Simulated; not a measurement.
# Li2Rh2Sn8, PBE: a self-consistent calculation at fixed positions

Program: an electronic-structure code (development build), plane waves with its own PAW datasets. The cell matches entry 1536690 of the Crystallography Open Database, at 0.996 times its volume per atom.

## Input

Lengths are in Å, energies in eV and positions fractional. Keys for the starting density, mixing and convergence are left out.

```yaml
crystal:
  lattice:
    - [0.0, 6.578621, 0.0]
    - [6.578621, 0.0, 0.0]
    - [3.289311, 3.289311, -5.674514]
  atoms:
    - { symbol: Li, position: [0.0, 0.0, 0.0] }
    - { symbol: Li, position: [0.5, 0.5, 0.0] }
    - { symbol: Rh, position: [0.25, 0.25, 0.5] }
    - { symbol: Rh, position: [0.75, 0.75, 0.5] }
    - { symbol: Sn, position: [0.70492, 0.52566, 0.26942] }
    - { symbol: Sn, position: [0.52566, 0.02566, 0.26942] }
    - { symbol: Sn, position: [0.02566, 0.20492, 0.26942] }
    - { symbol: Sn, position: [0.20492, 0.70492, 0.26942] }
    - { symbol: Sn, position: [0.79508, 0.29508, 0.73058] }
    - { symbol: Sn, position: [0.97434, 0.79508, 0.73058] }
    - { symbol: Sn, position: [0.47434, 0.97434, 0.73058] }
    - { symbol: Sn, position: [0.29508, 0.47434, 0.73058] }
kpoints:
  mp_grid: { grid: [3, 3, 3], shift: [0.0, 0.0, 0.0] }
magnetization:
  spin_polarized: false
scf:
  occupations: { method: fermi_dirac }
  lower_state_search: "off"
hamiltonian:
  pseudopotentials: { kind: paw }
  xc: pbe
basis:
  ecutwfc: 420
```

## Result

- Free energy: -61413.0951 eV per cell, -5117.7579 eV per atom (its zero depends on the PAW datasets)
- Energy extrapolated to zero smearing: -61413.0576 eV per cell
- Valence electrons: 152
- k-points at the start of the run: 6
- Spin: not polarised

Electrons near each atom are the smooth valence density's integral over a sphere (radii in Å: Li 1.40, Rh 1.40, Sn 1.40). The spheres may overlap, only waves up to 11 Å⁻¹ are summed, and the values aren't ionic charges.

| Atom | Electrons |
|---|---|
| Li 1 | 2.87 |
| Li 2 | 2.87 |
| Rh 3 | 16.35 |
| Rh 4 | 16.35 |
| Sn 5 | 12.28 |
| Sn 6 | 12.28 |
| Sn 7 | 12.28 |
| Sn 8 | 12.28 |
| Sn 9 | 12.28 |
| Sn 10 | 12.28 |
| Sn 11 | 12.28 |
| Sn 12 | 12.28 |

Long-wave Fourier components of the smooth valence density, as its integral over the cell times exp(-iG·r), in electrons:

| h k l | d, Å | Re | Im |
|---|---|---|---|
| 0 0 1 | 5.675 | -36.1 | 0.00 |
| 1 -1 0 | 4.652 | 7.80 | 0.00 |
| 1 1 1 | 4.652 | 7.80 | 0.00 |
| 1 1 0 | 3.598 | -17.8 | 0.00 |
| 1 -1 1 | 3.598 | -17.8 | 0.00 |
| 1 -1 -1 | 3.598 | -17.8 | 0.00 |
| 1 1 2 | 3.598 | -17.8 | 0.00 |
| 0 2 1 | 3.289 | -3.06 | 0.00 |
| 2 0 1 | 3.289 | -3.06 | 0.00 |
| 1 -2 -1 | 2.848 | -31.5 | 0.00 |
| 2 -1 1 | 2.848 | 31.5 | 0.00 |
| 1 2 1 | 2.848 | 31.5 | 0.00 |
| 1 2 2 | 2.848 | 31.5 | 0.00 |
| 1 -2 0 | 2.848 | -31.5 | 0.00 |

This state isn't known to be the ground state.
